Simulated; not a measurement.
# Tb2Yb2, r2SCAN +U: a self-consistent calculation at fixed positions

Program: an electronic-structure code (development build), plane waves with its own PAW datasets. The cell is a known structure type with other elements put in, at an estimated volume. It was generated, and needn't be a real material.

## Input

Lengths are in Å, energies in eV and positions fractional. Keys for the starting density, mixing and convergence are left out.

```yaml
crystal:
  lattice:
    - [0.0, 2.97814314, 2.97814314]
    - [2.97814314, 0.0, 2.97814314]
    - [5.95628627, 5.95628627, 0.0]
  atoms:
    - { symbol: Tb, position: [0.0, 0.0, 0.0], spin: 6.0 }
    - { symbol: Tb, position: [0.0, 0.0, 0.5], spin: -6.0 }
    - { symbol: Yb, position: [0.5, 0.5, 0.25], spin: 1.0 }
    - { symbol: Yb, position: [0.5, 0.5, 0.75], spin: -1.0 }
kpoints:
  mp_grid: { grid: [5, 5, 3], shift: [0.5, 0.5, 0.0] }
magnetization:
  spin_polarized: true
scf:
  occupations: { method: fermi_dirac, width: 0.1047 }
hamiltonian:
  pseudopotentials: { kind: paw }
  xc: r2scan
  hubbard:
    projectors: all-electron-ortho-atomic
    sites: [{ species: Tb, l: f, u_eff: 3.48 }]
basis:
  ecutwfc: 500
```

## Result

- Free energy: -47522.1648 eV per cell, -11880.5412 eV per atom (its zero depends on the PAW datasets)
- Energy extrapolated to zero smearing: -47522.0727 eV per cell
- Valence electrons: 86
- k-points at the start of the run: 24
- Spin: collinear
- Total spin moment of the cell: about 0.0 μB

Electrons near each atom are the smooth valence density's integral over a sphere (radii in Å: Tb 1.40, Yb 1.40). The spheres may overlap, only waves up to 11 Å⁻¹ are summed, and the values aren't ionic charges. The spin moments are the program's own, from other spheres that don't overlap.

| Atom | Electrons | Spin moment, μB |
|---|---|---|
| Tb 1 | 16.96 | 6.36 |
| Tb 2 | 16.96 | -6.36 |
| Yb 3 | 22.30 | 0.00 |
| Yb 4 | 22.30 | 0.00 |

Long-wave Fourier components of the smooth valence density, as its integral over the cell times exp(-iG·r), in electrons:

| h k l | d, Å | Re | Im |
|---|---|---|---|
| 0 1 0 | 3.439 | -10.1 | 0.00 |
| 1 0 0 | 3.439 | -10.1 | 0.00 |
| 1 1 2 | 3.439 | -10.1 | 0.00 |
| 0 0 2 | 3.439 | -10.1 | 0.00 |
| 0 1 2 | 2.978 | 55.2 | 0.00 |
| 1 0 2 | 2.978 | 55.2 | 0.00 |
| 1 1 0 | 2.978 | 55.2 | 0.00 |
| 1 2 2 | 2.106 | 41.5 | 0.00 |
| 1 -1 0 | 2.106 | 41.5 | 0.00 |
| 2 1 2 | 2.106 | 41.5 | 0.00 |
| 0 1 -2 | 2.106 | 41.5 | 0.00 |
| 1 0 -2 | 2.106 | 41.5 | 0.00 |
| 1 1 4 | 2.106 | 41.5 | 0.00 |
| 2 0 2 | 1.796 | -8.10 | 0.00 |

This state isn't known to be the ground state. An open f shell has many self-consistent states, and a run often ends in a higher one.
